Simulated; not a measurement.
# O6WBa2Ni, HSE06: a self-consistent calculation at fixed positions

Program: an electronic-structure code (development build), plane waves with its own PAW datasets. The cell matches entry 1537303 of the Crystallography Open Database, at 1.037 times its volume per atom.

## Input

Lengths are in Å, energies in eV and positions fractional. Keys for the starting density, mixing and convergence are left out.

```yaml
crystal:
  lattice:
    - [0.0, 4.082066, 4.082066]
    - [4.082066, 0.0, 4.082066]
    - [4.082066, 4.082066, 0.0]
  atoms:
    - { symbol: O, position: [0.77, 0.23, 0.23] }
    - { symbol: O, position: [0.23, 0.77, 0.23] }
    - { symbol: O, position: [0.23, 0.77, 0.77] }
    - { symbol: O, position: [0.77, 0.23, 0.77] }
    - { symbol: O, position: [0.23, 0.23, 0.77] }
    - { symbol: O, position: [0.77, 0.77, 0.23] }
    - { symbol: W, position: [0.0, 0.0, 0.0] }
    - { symbol: Ba, position: [0.25, 0.25, 0.25] }
    - { symbol: Ba, position: [0.75, 0.75, 0.75] }
    - { symbol: Ni, position: [0.5, 0.5, 0.5] }
kpoints:
  mp_grid: { grid: [2, 2, 2], shift: [0, 0, 0] }
magnetization:
  spin_polarized: false
scf:
  occupations: { method: fermi_dirac }
hamiltonian:
  pseudopotentials: { kind: paw }
  xc: hse06
basis:
  ecutwfc: 420
```

## Result

The hybrid ran on the mesh above. Its free energy and density were then corrected to a 4×4×4 mesh, by adding the change that a PBE run showed between the two meshes.

- Free energy: -31541.8032 eV per cell, -3154.1803 eV per atom (its zero depends on the PAW datasets)
- Valence electrons: 88
- k-points at the start of the run: 3
- Spin: not polarised

Electrons near each atom are the smooth valence density's integral over a sphere (radii in Å: O 0.95, W 1.40, Ba 1.40, Ni 1.38). The spheres may overlap, only waves up to 11 Å⁻¹ are summed, and the values aren't ionic charges.

| Atom | Electrons |
|---|---|
| O 1 | 5.78 |
| O 2 | 5.78 |
| O 3 | 5.78 |
| O 4 | 5.78 |
| O 5 | 5.78 |
| O 6 | 5.78 |
| W 7 | 13.93 |
| Ba 8 | 7.36 |
| Ba 9 | 7.36 |
| Ni 10 | 17.22 |

Long-wave Fourier components of the smooth valence density, as its integral over the cell times exp(-iG·r), in electrons:

| h k l | d, Å | Re | Im |
|---|---|---|---|
| 0 0 1 | 4.714 | -1.47 | 0.00 |
| 0 1 0 | 4.714 | -1.47 | 0.00 |
| 1 0 0 | 4.714 | -1.47 | 0.00 |
| 1 1 1 | 4.714 | -1.47 | 0.00 |
| 0 1 1 | 4.082 | 24.5 | 0.00 |
| 1 0 1 | 4.082 | 24.5 | 0.00 |
| 1 1 0 | 4.082 | 24.5 | 0.00 |
| 0 1 -1 | 2.886 | 18.1 | 0.00 |
| 1 0 -1 | 2.886 | 18.1 | 0.00 |
| 1 1 2 | 2.886 | 18.1 | 0.00 |
| 1 2 1 | 2.886 | 18.1 | 0.00 |
| 1 -1 0 | 2.886 | 18.1 | 0.00 |
| 2 1 1 | 2.886 | 18.1 | 0.00 |
| 0 1 2 | 2.462 | -7.63 | 0.00 |

This state isn't known to be the ground state.
